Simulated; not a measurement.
# Sb2Pd2Sr, a composed functional: a self-consistent calculation at fixed positions

Program: an electronic-structure code (development build), plane waves with its own PAW datasets. The cell is a known structure type with other elements put in, at an estimated volume. It was generated, and needn't be a real material.

## Input

Lengths are in Å, energies in eV and positions fractional. Keys for the starting density, mixing and convergence are left out.

```yaml
crystal:
  lattice:
    - [0.0, 4.607911, 0.0]
    - [4.607911, 0.0, 0.0]
    - [2.303955, 2.303955, -5.279921]
  atoms:
    - { symbol: Sb, position: [0.386, 0.386, 0.228] }
    - { symbol: Sb, position: [0.614, 0.614, 0.772] }
    - { symbol: Pd, position: [0.75, 0.25, 0.5] }
    - { symbol: Pd, position: [0.25, 0.75, 0.5] }
    - { symbol: Sr, position: [0.0, 0.0, 0.0] }
kpoints:
  mp_grid: { grid: [3, 3, 2], shift: [0, 0, 0] }
magnetization:
  spin_polarized: false
scf:
  occupations: { method: fermi_dirac }
hamiltonian:
  pseudopotentials: { kind: paw }
  xc:
    exchange: pbe
    correlation: pbe
    exx: { coeff: 0.244, omega: 0.17 }
basis:
  ecutwfc: 420
```

## Result

The hybrid ran on the mesh above. Its free energy and density were then corrected to a 4×4×4 mesh, by adding the change that a PBE run showed between the two meshes.

- Free energy: -30477.9126 eV per cell, -6095.5825 eV per atom (its zero depends on the PAW datasets)
- Valence electrons: 76
- k-points at the start of the run: 8
- Spin: not polarised

Electrons near each atom are the smooth valence density's integral over a sphere (radii in Å: Sb 1.40, Pd 1.40, Sr 1.40). The spheres may overlap, only waves up to 11 Å⁻¹ are summed, and the values aren't ionic charges.

| Atom | Electrons |
|---|---|
| Sb 1 | 13.41 |
| Sb 2 | 13.41 |
| Pd 3 | 17.38 |
| Pd 4 | 17.38 |
| Sr 5 | 8.03 |

Long-wave Fourier components of the smooth valence density, as its integral over the cell times exp(-iG·r), in electrons:

| h k l | d, Å | Re | Im |
|---|---|---|---|
| 0 0 1 | 5.280 | -20.4 | 0.00 |
| 0 1 1 | 4.223 | -10.5 | 0.00 |
| 1 0 1 | 4.223 | -10.5 | 0.00 |
| 0 1 0 | 4.223 | -10.5 | 0.00 |
| 1 0 0 | 4.223 | -10.5 | 0.00 |
| 1 1 1 | 3.258 | -0.94 | 0.00 |
| 1 -1 0 | 3.258 | -0.96 | 0.00 |
| 0 1 2 | 2.797 | 13.3 | 0.00 |
| 1 0 2 | 2.797 | 13.3 | 0.00 |
| 0 1 -1 | 2.797 | 13.3 | 0.00 |
| 1 0 -1 | 2.797 | 13.3 | 0.00 |
| 1 1 2 | 2.773 | 28.4 | 0.00 |
| 1 1 0 | 2.773 | 28.4 | 0.00 |
| 1 -1 1 | 2.773 | 28.4 | 0.00 |

This state isn't known to be the ground state.
